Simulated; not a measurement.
# RuK2F6, PBE +U: a self-consistent calculation at fixed positions

Program: an electronic-structure code (development build), plane waves with its own PAW datasets. The cell is a known structure type with other elements put in, at an estimated volume. It was generated, and needn't be a real material.

## Input

Lengths are in Å, energies in eV and positions fractional. Keys for the starting density, mixing and convergence are left out.

```yaml
crystal:
  lattice:
    - [0.0, 4.15653168, 4.15653168]
    - [4.15653168, 0.0, 4.15653168]
    - [4.15653168, 4.15653168, 0.0]
  symmetry: { detect: false, time_reversal: true }
  atoms:
    - { symbol: Ru, position: [0.0, 0.0, 0.0], spin: 4.0 }
    - { symbol: K, position: [0.25, 0.25, 0.25] }
    - { symbol: K, position: [0.75, 0.75, 0.75] }
    - { symbol: F, position: [0.764700054, 0.235299946, 0.235299946] }
    - { symbol: F, position: [0.235299946, 0.764700054, 0.764700054] }
    - { symbol: F, position: [0.235299946, 0.764700054, 0.235299946] }
    - { symbol: F, position: [0.764700054, 0.235299946, 0.764700054] }
    - { symbol: F, position: [0.235299946, 0.235299946, 0.764700054] }
    - { symbol: F, position: [0.764700054, 0.764700054, 0.235299946] }
kpoints:
  mp_grid: { grid: [4, 4, 4], shift: [0.0, 0.0, 0.0] }
magnetization:
  spin_polarized: true
scf:
  occupations: { method: fermi_dirac }
  lower_state_search: "off"
hamiltonian:
  pseudopotentials: { kind: paw }
  xc: pbe
  hubbard:
    projectors: all-electron-ortho-atomic
    sites: [{ l: d, u_eff: 2.77, site: 0 }]
basis:
  ecutwfc: 420
```

## Result

- Free energy: -13806.7319 eV per cell, -1534.0813 eV per atom (its zero depends on the PAW datasets)
- Energy extrapolated to zero smearing: -13806.7314 eV per cell
- Valence electrons: 76
- k-points at the start of the run: 36
- Spin: collinear
- Total spin moment of the cell: about 2.0 μB

Electrons near each atom are the smooth valence density's integral over a sphere (radii in Å: Ru 1.40, K 1.40, F 0.96). The spheres may overlap, only waves up to 11 Å⁻¹ are summed, and the values aren't ionic charges. The spin moments are the program's own, from other spheres that don't overlap.

| Atom | Electrons | Spin moment, μB |
|---|---|---|
| Ru 1 | 15.57 | 1.21 |
| K 2 | 7.81 | 0.00 |
| K 3 | 7.81 | 0.00 |
| F 4 | 6.69 | 0.06 |
| F 5 | 6.69 | 0.06 |
| F 6 | 6.69 | 0.04 |
| F 7 | 6.69 | 0.04 |
| F 8 | 6.69 | 0.06 |
| F 9 | 6.69 | 0.06 |

Eigenvalues of the Hubbard occupation matrices (spin up; spin down):

- Ru 1 4d: 0.40 0.40 0.99 0.99 0.99; 0.23 0.24 0.35 0.36 0.99

Long-wave Fourier components of the smooth valence density, as the integral over the cell of the density times exp(-iG·r), in electrons:

| h k l | d, Å | Re | Im |
|---|---|---|---|
| 0 0 1 | 4.800 | 16.0 | 0.00 |
| 0 1 0 | 4.800 | 16.0 | 0.00 |
| 1 0 0 | 4.800 | 16.0 | 0.00 |
| 1 1 1 | 4.800 | 16.0 | 0.00 |
| 0 1 1 | 4.157 | 11.7 | 0.00 |
| 1 0 1 | 4.157 | 11.6 | 0.00 |
| 1 1 0 | 4.157 | 11.7 | 0.00 |
| 0 1 -1 | 2.939 | 8.65 | 0.00 |
| 1 0 -1 | 2.939 | 8.59 | 0.00 |
| 1 1 2 | 2.939 | 8.65 | 0.00 |
| 1 2 1 | 2.939 | 8.80 | 0.00 |
| 1 -1 0 | 2.939 | 8.65 | 0.00 |
| 2 1 1 | 2.939 | 8.65 | 0.00 |
| 0 1 2 | 2.506 | 6.96 | 0.00 |

This state isn't known to be the ground state.
